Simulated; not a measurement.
# Pt4Si4, a composed functional: a self-consistent calculation at fixed positions

Program: an electronic-structure code (development build), plane waves with its own PAW datasets. The cell is a known structure type with other elements put in, then strained and with its atoms displaced. It was generated, and needn't be a real material.

## Input

Lengths are in Å, energies in eV and positions fractional. Keys for the starting density, mixing and convergence are left out.

```yaml
crystal:
  lattice:
    - [4.793631, 0.129958, -0.011327]
    - [0.129392, 4.612433, 0.049109]
    - [2.253464, 0.114945, 5.153526]
  atoms:
    - { symbol: Pt, position: [0.280496, 0.863838, 0.110746] }
    - { symbol: Pt, position: [0.29399, 0.312277, 0.422423] }
    - { symbol: Pt, position: [0.853163, 0.139197, 0.873] }
    - { symbol: Pt, position: [0.691164, 0.665298, 0.600141] }
    - { symbol: Si, position: [0.215996, 0.895547, 0.581242] }
    - { symbol: Si, position: [0.269339, 0.390829, 0.953918] }
    - { symbol: Si, position: [0.79569, 0.108656, 0.345839] }
    - { symbol: Si, position: [0.722234, 0.692629, 0.12031] }
kpoints:
  mp_grid: { grid: [4, 4, 4], shift: [0.0, 0.5, 0.5] }
magnetization:
  spin_polarized: false
scf:
  occupations: { method: fermi_dirac }
  lower_state_search: "off"
hamiltonian:
  pseudopotentials: { kind: paw }
  xc: { exchange: r2scan, correlation: pbesol }
basis:
  ecutwfc: 500
```

## Result

- Free energy: -52765.8600 eV per cell, -6595.7325 eV per atom (its zero depends on the PAW datasets)
- Energy extrapolated to zero smearing: -52765.8120 eV per cell
- Valence electrons: 88
- k-points at the start of the run: 32
- Spin: not polarised

Electrons near each atom are the smooth valence density's integral over a sphere (radii in Å: Pt 1.40, Si 1.40). The spheres may overlap, only waves up to 11 Å⁻¹ are summed, and the values aren't ionic charges.

| Atom | Electrons |
|---|---|
| Pt 1 | 17.50 |
| Pt 2 | 17.48 |
| Pt 3 | 17.44 |
| Pt 4 | 17.21 |
| Si 5 | 4.59 |
| Si 6 | 3.60 |
| Si 7 | 3.87 |
| Si 8 | 3.89 |

Long-wave Fourier components of the smooth valence density, as the integral over the cell of the density times exp(-iG·r), in electrons:

| h k l | d, Å | Re | Im |
|---|---|---|---|
| 0 0 1 | 5.158 | -2.81 | 1.07 |
| 0 1 0 | 4.606 | 6.94 | -0.41 |
| 1 0 0 | 4.394 | -2.68 | -3.04 |
| 1 0 1 | 4.291 | -15.8 | 5.20 |
| 0 1 1 | 3.473 | 18.7 | 0.60 |
| 0 1 -1 | 3.400 | 16.2 | 3.18 |
| 1 1 0 | 3.248 | 2.61 | -10.2 |
| 1 1 1 | 3.236 | 27.4 | -0.75 |
| 1 -1 0 | 3.115 | 11.1 | 5.42 |
| 1 -1 1 | 3.052 | -34.2 | 9.92 |
| 1 0 -1 | 2.834 | 28.6 | -5.78 |
| 1 0 2 | 2.752 | -4.24 | 3.54 |
| 0 0 2 | 2.579 | 10.2 | -1.28 |
| 1 1 -1 | 2.431 | 17.6 | -6.75 |

This state isn't known to be the ground state.
